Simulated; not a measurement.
# ReCa, a composed functional: a self-consistent calculation at fixed positions

Program: an electronic-structure code (development build), plane waves with its own PAW datasets. The cell is a known structure type with other elements put in, then strained and with its atoms displaced. It was generated, and needn't be a real material.

## Input

Lengths are in Å, energies in eV and positions fractional. Keys for the starting density, mixing and convergence are left out.

```yaml
crystal:
  lattice:
    - [3.620859, -0.000514, 0.005917]
    - [-0.000514, 3.623161, -0.000374]
    - [0.005917, -0.000374, 3.626213]
  atoms:
    - { symbol: Re, position: [0.019948, 0.992806, 0.996968] }
    - { symbol: Ca, position: [0.500964, 0.499815, 0.490685] }
kpoints:
  mp_grid: { grid: [3, 3, 3], shift: [0, 0, 0] }
magnetization:
  spin_polarized: false
scf:
  occupations: { method: fermi_dirac }
hamiltonian:
  pseudopotentials: { kind: paw }
  xc: { preset: r2scan0, exx: 0.288 }
basis:
  ecutwfc: 500
```

## Result

The hybrid ran on the mesh above. Its free energy and density were then corrected to a 5×5×5 mesh, by adding the change that an r2SCAN run showed between the two meshes.

- Free energy: -12693.2923 eV per cell, -6346.6462 eV per atom (its zero depends on the PAW datasets)
- Valence electrons: 25
- k-points at the start of the run: 14
- Spin: not polarised

Electrons near each atom are the smooth valence density's integral over a sphere (radii in Å: Re 1.40, Ca 1.40). The spheres may overlap, only waves up to 11 Å⁻¹ are summed, and the values aren't ionic charges.

| Atom | Electrons |
|---|---|
| Re 1 | 13.21 |
| Ca 2 | 8.54 |

Long-wave Fourier components of the smooth valence density, as its integral over the cell times exp(-iG·r), in electrons:

| h k l | d, Å | Re | Im |
|---|---|---|---|
| 0 0 1 | 3.626 | 3.32 | -0.19 |
| 0 1 0 | 3.623 | 3.23 | 0.43 |
| 1 0 0 | 3.621 | 3.26 | -1.19 |
| 1 0 1 | 2.566 | 11.6 | -0.47 |
| 0 1 -1 | 2.563 | 11.5 | -0.10 |
| 0 1 1 | 2.563 | 11.5 | 0.72 |
| 1 -1 0 | 2.562 | 11.4 | -1.18 |
| 1 1 0 | 2.561 | 11.5 | -0.56 |
| 1 0 -1 | 2.558 | 11.4 | -1.28 |
| 1 -1 1 | 2.095 | 0.90 | -0.92 |
| 1 1 1 | 2.094 | 1.02 | -0.50 |
| 1 -1 -1 | 2.090 | 0.94 | -0.66 |
| 1 1 -1 | 2.090 | 1.09 | -0.24 |
| 0 0 2 | 1.813 | 6.86 | 0.50 |

A later search on this cell and these settings reached a state 98 meV per atom lower, so the state above isn't the ground state.
